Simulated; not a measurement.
# S4Cu2Sc2, PBE: a self-consistent calculation at fixed positions

Program: an electronic-structure code (development build), plane waves with its own PAW datasets. The cell is a slab in vacuum. It was generated, and needn't be a real material.

## Input

Lengths are in Å, energies in eV and positions fractional. Keys for the starting density, mixing and convergence are left out.

```yaml
crystal:
  lattice:
    - [6.183112, 0.0, 0.0]
    - [-0.037423, -3.692122, 0.0]
    - [0.0, 0.0, 17.933624]
  atoms:
    - { symbol: S, position: [0.75805, 0.59862, 0.087476] }
    - { symbol: S, position: [0.72835, 0.126619, 0.278412] }
    - { symbol: S, position: [0.228641, 0.09493, 0.151769] }
    - { symbol: S, position: [0.218435, 0.650564, 0.335197] }
    - { symbol: Cu, position: [0.380941, 0.620428, 0.090341] }
    - { symbol: Cu, position: [0.373328, 0.12039, 0.279302] }
    - { symbol: Sc, position: [0.00299, 0.096642, 0.032619] }
    - { symbol: Sc, position: [0.983204, 0.615679, 0.218623] }
kpoints:
  mp_grid: { grid: [3, 5, 1], shift: [0.0, 0.0, 0.0] }
magnetization:
  spin_polarized: false
scf:
  occupations: { method: fermi_dirac }
  lower_state_search: "off"
hamiltonian:
  pseudopotentials: { kind: paw }
  xc: pbe
basis:
  ecutwfc: 420
```

## Result

- Free energy: -21135.7633 eV per cell, -2641.9704 eV per atom (its zero depends on the PAW datasets)
- Energy extrapolated to zero smearing: -21135.6592 eV per cell
- Valence electrons: 84
- k-points at the start of the run: 8
- Spin: not polarised

Electrons near each atom are the smooth valence density's integral over a sphere (radii in Å: S 1.32, Cu 1.40, Sc 1.40). The spheres may overlap, only waves up to 11 Å⁻¹ are summed, and the values aren't ionic charges.

| Atom | Electrons |
|---|---|
| S 1 | 5.36 |
| S 2 | 5.29 |
| S 3 | 5.49 |
| S 4 | 5.25 |
| Cu 5 | 18.49 |
| Cu 6 | 18.71 |
| Sc 7 | 9.44 |
| Sc 8 | 9.50 |

Long-wave Fourier components of the smooth valence density, as its integral over the cell times exp(-iG·r), in electrons:

| h k l | d, Å | Re | Im |
|---|---|---|---|
| 0 0 1 | 17.934 | 29.3 | -60.1 |
| 0 0 2 | 8.967 | -16.5 | -21.3 |
| 1 0 0 | 6.183 | -5.69 | -23.6 |
| 0 0 3 | 5.978 | 11.6 | -2.58 |
| 1 0 1 | 5.845 | -16.2 | 2.46 |
| 1 0 -1 | 5.845 | 20.6 | -12.1 |
| 1 0 2 | 5.090 | 2.10 | 6.83 |
| 1 0 -2 | 5.090 | 9.51 | 6.84 |
| 0 0 4 | 4.483 | 8.14 | -31.3 |
| 1 0 3 | 4.298 | -4.93 | -0.56 |
| 1 0 -3 | 4.298 | 0.12 | -6.77 |
| 0 1 0 | 3.692 | 0.80 | 1.28 |
| 1 0 4 | 3.630 | -3.97 | 19.6 |
| 1 0 -4 | 3.630 | 20.0 | -11.5 |

This state isn't known to be the ground state.
